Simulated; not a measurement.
# As4Eu2Mn4, PBE: a self-consistent calculation at fixed positions

Program: an electronic-structure code (development build), plane waves with its own PAW datasets. The cell is strained, with displaced atoms. It was generated, and needn't be a real material.

## Input

Lengths are in Å, energies in eV and positions fractional. Keys for the starting density, mixing and convergence are left out.

```yaml
crystal:
  lattice:
    - [6.793147, 4.196436, -0.01352]
    - [-1.903736, 3.571777, 0.123049]
    - [-0.115081, 0.173017, 7.339531]
  atoms:
    - { symbol: As, position: [0.179362, 0.484431, 0.238742] }
    - { symbol: As, position: [0.653423, 0.997196, 0.254483] }
    - { symbol: As, position: [0.342676, 0.964173, 0.744222] }
    - { symbol: As, position: [0.823149, 0.527481, 0.714665] }
    - { symbol: Eu, position: [0.002378, 0.984862, 0.004236] }
    - { symbol: Eu, position: [0.500371, 0.483254, 0.023487] }
    - { symbol: Mn, position: [0.163204, 0.530652, 0.625693] }
    - { symbol: Mn, position: [0.679798, 0.004843, 0.618179] }
    - { symbol: Mn, position: [0.339604, 0.016805, 0.402181] }
    - { symbol: Mn, position: [0.851405, 0.530143, 0.390617] }
kpoints:
  mp_grid: { grid: [3, 5, 3], shift: [0.5, 0.0, 0.5] }
magnetization:
  spin_polarized: false
scf:
  occupations: { method: fermi_dirac }
  lower_state_search: "off"
hamiltonian:
  pseudopotentials: { kind: paw }
  xc: pbe
basis:
  ecutwfc: 420
```

## Result

- Free energy: -52538.4571 eV per cell, -5253.8457 eV per atom (its zero depends on the PAW datasets)
- Energy extrapolated to zero smearing: -52537.2969 eV per cell
- Valence electrons: 154
- k-points at the start of the run: 23
- Spin: not polarised

Electrons near each atom are the smooth valence density's integral over a sphere (radii in Å: As 1.40, Eu 1.40, Mn 1.40). The spheres may overlap, only waves up to 11 Å⁻¹ are summed, and the values aren't ionic charges.

| Atom | Electrons |
|---|---|
| As 1 | 14.06 |
| As 2 | 14.08 |
| As 3 | 14.06 |
| As 4 | 14.24 |
| Eu 5 | 14.67 |
| Eu 6 | 14.73 |
| Mn 7 | 14.06 |
| Mn 8 | 14.30 |
| Mn 9 | 14.17 |
| Mn 10 | 14.17 |

Long-wave Fourier components of the smooth valence density, as its integral over the cell times exp(-iG·r), in electrons:

| h k l | d, Å | Re | Im |
|---|---|---|---|
| 1 0 0 | 7.968 | -1.33 | -0.39 |
| 0 0 1 | 7.330 | -15.4 | -0.50 |
| 1 0 -1 | 5.412 | 0.05 | -5.58 |
| 1 0 1 | 5.378 | -2.58 | -1.32 |
| 0 1 0 | 4.034 | 0.30 | 6.59 |
| 2 0 0 | 3.984 | -21.5 | 1.98 |
| 1 1 0 | 3.696 | -25.0 | 5.84 |
| 0 0 2 | 3.665 | -15.0 | -11.4 |
| 0 1 1 | 3.625 | -6.22 | -0.94 |
| 1 -1 0 | 3.510 | -21.9 | -2.92 |
| 2 0 -1 | 3.510 | 50.3 | -0.57 |
| 2 0 1 | 3.491 | 26.4 | -11.9 |
| 0 1 -1 | 3.450 | 5.88 | -4.30 |
| 1 1 1 | 3.369 | 52.8 | 6.22 |

This state isn't known to be the ground state.
